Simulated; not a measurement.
# ReO6CdSr2, PBE: a self-consistent calculation at fixed positions

Program: an electronic-structure code (development build), plane waves with its own PAW datasets. The cell is a known structure type with other elements put in, at an estimated volume. It was generated, and needn't be a real material.

## Input

Lengths are in Å, energies in eV and positions fractional. Keys for the starting density, mixing and convergence are left out.

```yaml
crystal:
  lattice:
    - [0.0, 5.608519, 0.0]
    - [5.608519, 0.0, 0.0]
    - [2.80426, 2.80426, -3.988422]
  atoms:
    - { symbol: Re, position: [0.0, 0.0, 0.0] }
    - { symbol: O, position: [0.2466, 0.2466, 0.0] }
    - { symbol: O, position: [0.2466, 0.7534, 0.0] }
    - { symbol: O, position: [0.7534, 0.7534, 0.0] }
    - { symbol: O, position: [0.7534, 0.2466, 0.0] }
    - { symbol: Cd, position: [0.5, 0.5, 0.0] }
    - { symbol: O, position: [0.2471, 0.2471, 0.5058] }
    - { symbol: O, position: [0.7529, 0.7529, 0.4942] }
    - { symbol: Sr, position: [0.75, 0.25, 0.5] }
    - { symbol: Sr, position: [0.25, 0.75, 0.5] }
kpoints:
  mp_grid: { grid: [4, 4, 5], shift: [0.0, 0.0, 0.5] }
magnetization:
  spin_polarized: false
scf:
  occupations: { method: fermi_dirac }
  lower_state_search: "off"
hamiltonian:
  pseudopotentials: { kind: paw }
  xc: pbe
basis:
  ecutwfc: 420
```

## Result

- Free energy: -29618.8012 eV per cell, -2961.8801 eV per atom (its zero depends on the PAW datasets)
- Energy extrapolated to zero smearing: -29618.7015 eV per cell
- Valence electrons: 91
- k-points at the start of the run: 27
- Spin: not polarised

Electrons near each atom are the smooth valence density's integral over a sphere (radii in Å: Re 1.40, O 0.95, Cd 1.40, Sr 1.40). The spheres may overlap, only waves up to 11 Å⁻¹ are summed, and the values aren't ionic charges.

| Atom | Electrons |
|---|---|
| Re 1 | 14.39 |
| O 2 | 5.76 |
| O 3 | 5.76 |
| O 4 | 5.76 |
| O 5 | 5.76 |
| Cd 6 | 19.81 |
| O 7 | 5.75 |
| O 8 | 5.75 |
| Sr 9 | 8.03 |
| Sr 10 | 8.03 |

Long-wave Fourier components of the smooth valence density, as its integral over the cell times exp(-iG·r), in electrons:

| h k l | d, Å | Re | Im |
|---|---|---|---|
| 0 1 0 | 4.588 | -4.82 | 0.00 |
| 0 1 1 | 4.588 | -4.82 | 0.00 |
| 1 0 0 | 4.588 | -4.82 | 0.00 |
| 1 0 1 | 4.588 | -4.82 | 0.00 |
| 0 0 1 | 3.988 | 23.9 | 0.00 |
| 1 -1 0 | 3.966 | 23.9 | 0.00 |
| 1 1 1 | 3.966 | 23.9 | 0.00 |
| 1 1 0 | 2.812 | 20.3 | 0.00 |
| 1 1 2 | 2.812 | 20.2 | 0.00 |
| 1 -1 1 | 2.812 | 20.3 | 0.00 |
| 1 -1 -1 | 2.812 | 20.3 | 0.00 |
| 0 2 1 | 2.804 | 20.2 | 0.00 |
| 2 0 1 | 2.804 | 20.2 | 0.00 |
| 0 1 2 | 2.403 | -5.35 | 0.00 |

This state isn't known to be the ground state.
